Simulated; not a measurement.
# Ta2Se4Sn2, a composed functional: a self-consistent calculation at fixed positions

Program: an electronic-structure code (development build), plane waves with its own PAW datasets. The cell is a known structure type with other elements put in, then strained and with its atoms displaced. It was generated, and needn't be a real material.

## Input

Lengths are in Å, energies in eV and positions fractional. Keys for the starting density, mixing and convergence are left out.

```yaml
crystal:
  lattice:
    - [1.700757, 2.944105, -0.005233]
    - [-1.697133, 2.942013, -0.011324]
    - [0.032138, -0.050433, 17.852651]
  atoms:
    - { symbol: Ta, position: [0.377386, 0.333344, 0.251156] }
    - { symbol: Ta, position: [0.656627, 0.645483, 0.751883] }
    - { symbol: Se, position: [0.052859, 0.91348, 0.158852] }
    - { symbol: Se, position: [0.950544, 0.016563, 0.65966] }
    - { symbol: Se, position: [0.051829, 0.954046, 0.337101] }
    - { symbol: Se, position: [0.043239, 0.036395, 0.841324] }
    - { symbol: Sn, position: [7.0e-05, 0.065757, 0.00526] }
    - { symbol: Sn, position: [0.01933, 0.946653, 0.503372] }
kpoints:
  mp_grid: { grid: [4, 4, 1], shift: [0, 0, 0] }
magnetization:
  spin_polarized: false
scf:
  occupations: { method: fermi_dirac }
hamiltonian:
  pseudopotentials: { kind: paw }
  xc: { preset: r2scan0, exx: 0.325 }
basis:
  ecutwfc: 500
```

## Result

The hybrid ran on the mesh above. Its free energy and density were then corrected to a 6×6×1 mesh, by adding the change that an r2SCAN run showed between the two meshes.

- Free energy: -53867.6772 eV per cell, -6733.4596 eV per atom (its zero depends on the PAW datasets)
- Valence electrons: 118
- k-points at the start of the run: 10
- Spin: not polarised

Electrons near each atom are the smooth valence density's integral over a sphere (radii in Å: Ta 1.40, Se 1.40, Sn 1.40). The spheres may overlap, only waves up to 11 Å⁻¹ are summed, and the values aren't ionic charges.

| Atom | Electrons |
|---|---|
| Ta 1 | 11.45 |
| Ta 2 | 11.38 |
| Se 3 | 15.38 |
| Se 4 | 15.35 |
| Se 5 | 15.44 |
| Se 6 | 15.40 |
| Sn 7 | 12.05 |
| Sn 8 | 12.04 |

Long-wave Fourier components of the smooth valence density, as the integral over the cell of the density times exp(-iG·r), in electrons:

| h k l | d, Å | Re | Im |
|---|---|---|---|
| 0 0 1 | 17.852 | 0.48 | -0.34 |
| 0 0 2 | 8.926 | -23.9 | -1.20 |
| 0 0 3 | 5.951 | -0.01 | 0.51 |
| 0 0 4 | 4.463 | 5.77 | -3.59 |
| 0 0 5 | 3.571 | -1.69 | -1.01 |
| 0 0 6 | 2.975 | 45.2 | -0.63 |
| 1 0 0 | 2.944 | 48.7 | -6.66 |
| 1 1 0 | 2.943 | 52.7 | -2.45 |
| 0 1 0 | 2.941 | 48.4 | 4.04 |
| 1 1 -1 | 2.906 | -16.8 | -5.70 |
| 1 0 1 | 2.905 | -15.4 | -1.36 |
| 1 0 -1 | 2.905 | 16.1 | -3.40 |
| 0 1 -1 | 2.905 | -0.39 | -5.42 |
| 1 1 1 | 2.901 | 14.9 | -9.23 |

This state isn't known to be the ground state.
